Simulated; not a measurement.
# PCa3Cl3Ti6Ir2, revPBE: a self-consistent calculation at fixed positions

Program: an electronic-structure code (development build), plane waves with its own PAW datasets. The cell is a stack of two films. It was generated, and needn't be a real material.

## Input

Lengths are in Å, energies in eV and positions fractional. Keys for the starting density, mixing and convergence are left out.

```yaml
crystal:
  lattice:
    - [5.467433, -0.023679, 0.033082]
    - [-0.023679, 5.557827, -0.003036]
    - [0.07152, -0.006564, 11.753319]
  atoms:
    - { symbol: P, position: [0.133938, 0.153898, 0.412485] }
    - { symbol: Ca, position: [0.153141, 0.112699, 0.127503] }
    - { symbol: Ca, position: [0.606842, 0.164752, 0.416536] }
    - { symbol: Ca, position: [0.11044, 0.614654, 0.421207] }
    - { symbol: Cl, position: [0.648792, 0.643643, 0.427089] }
    - { symbol: Cl, position: [0.147648, 0.664065, 0.150596] }
    - { symbol: Cl, position: [0.613555, 0.119392, 0.136998] }
    - { symbol: Ti, position: [0.073887, 0.81034, 0.923778] }
    - { symbol: Ti, position: [0.798357, 0.251013, 0.632005] }
    - { symbol: Ti, position: [0.088964, 0.757123, 0.720974] }
    - { symbol: Ti, position: [0.305391, 0.251217, 0.63347] }
    - { symbol: Ti, position: [0.527088, 0.011105, 0.799668] }
    - { symbol: Ti, position: [0.597182, 0.457814, 0.817878] }
    - { symbol: Ir, position: [0.085584, 0.237722, 0.828779] }
    - { symbol: Ir, position: [0.524267, 0.805602, 0.620236] }
kpoints:
  mp_grid: { grid: [4, 3, 2], shift: [0.0, 0.5, 0.5] }
magnetization:
  spin_polarized: false
scf:
  occupations: { method: methfessel_paxton, width: 0.2212 }
  lower_state_search: "off"
hamiltonian:
  pseudopotentials: { kind: paw }
  xc: revpbe
basis:
  ecutwfc: 420
```

## Result

- Free energy: -48379.0870 eV per cell, -3225.2725 eV per atom (its zero depends on the PAW datasets)
- Energy extrapolated to zero smearing: -48379.0822 eV per cell
- Valence electrons: 162
- k-points at the start of the run: 12
- Spin: not polarised

Electrons near each atom are the smooth valence density's integral over a sphere (radii in Å: P 1.39, Ca 1.40, Cl 1.28, Ti 1.40, Ir 1.40). The spheres may overlap, only waves up to 11 Å⁻¹ are summed, and the values aren't ionic charges.

| Atom | Electrons |
|---|---|
| P 1 | 4.57 |
| Ca 2 | 8.50 |
| Ca 3 | 8.64 |
| Ca 4 | 8.57 |
| Cl 5 | 6.35 |
| Cl 6 | 6.27 |
| Cl 7 | 6.25 |
| Ti 8 | 10.80 |
| Ti 9 | 10.89 |
| Ti 10 | 10.81 |
| Ti 11 | 10.97 |
| Ti 12 | 11.09 |
| Ti 13 | 10.72 |
| Ir 14 | 15.83 |
| Ir 15 | 15.95 |

Long-wave Fourier components of the smooth valence density, as its integral over the cell times exp(-iG·r), in electrons:

| h k l | d, Å | Re | Im |
|---|---|---|---|
| 0 0 1 | 11.753 | -14.9 | 48.9 |
| 0 0 2 | 5.876 | -17.3 | -1.85 |
| 0 1 0 | 5.558 | 14.7 | -9.63 |
| 1 0 0 | 5.467 | -0.28 | -13.3 |
| 0 1 -1 | 5.026 | 3.60 | -4.37 |
| 0 1 1 | 5.022 | 11.1 | 1.99 |
| 1 0 1 | 4.980 | 19.5 | -16.9 |
| 1 0 -1 | 4.934 | 18.4 | -5.37 |
| 0 1 -2 | 4.040 | -2.18 | 18.1 |
| 0 1 2 | 4.036 | -2.30 | -2.89 |
| 1 0 2 | 4.027 | -0.90 | 14.8 |
| 1 0 -2 | 3.979 | 4.60 | -8.41 |
| 0 0 3 | 3.918 | -15.0 | -17.6 |
| 1 -1 0 | 3.914 | -12.2 | -5.19 |

This state isn't known to be the ground state.
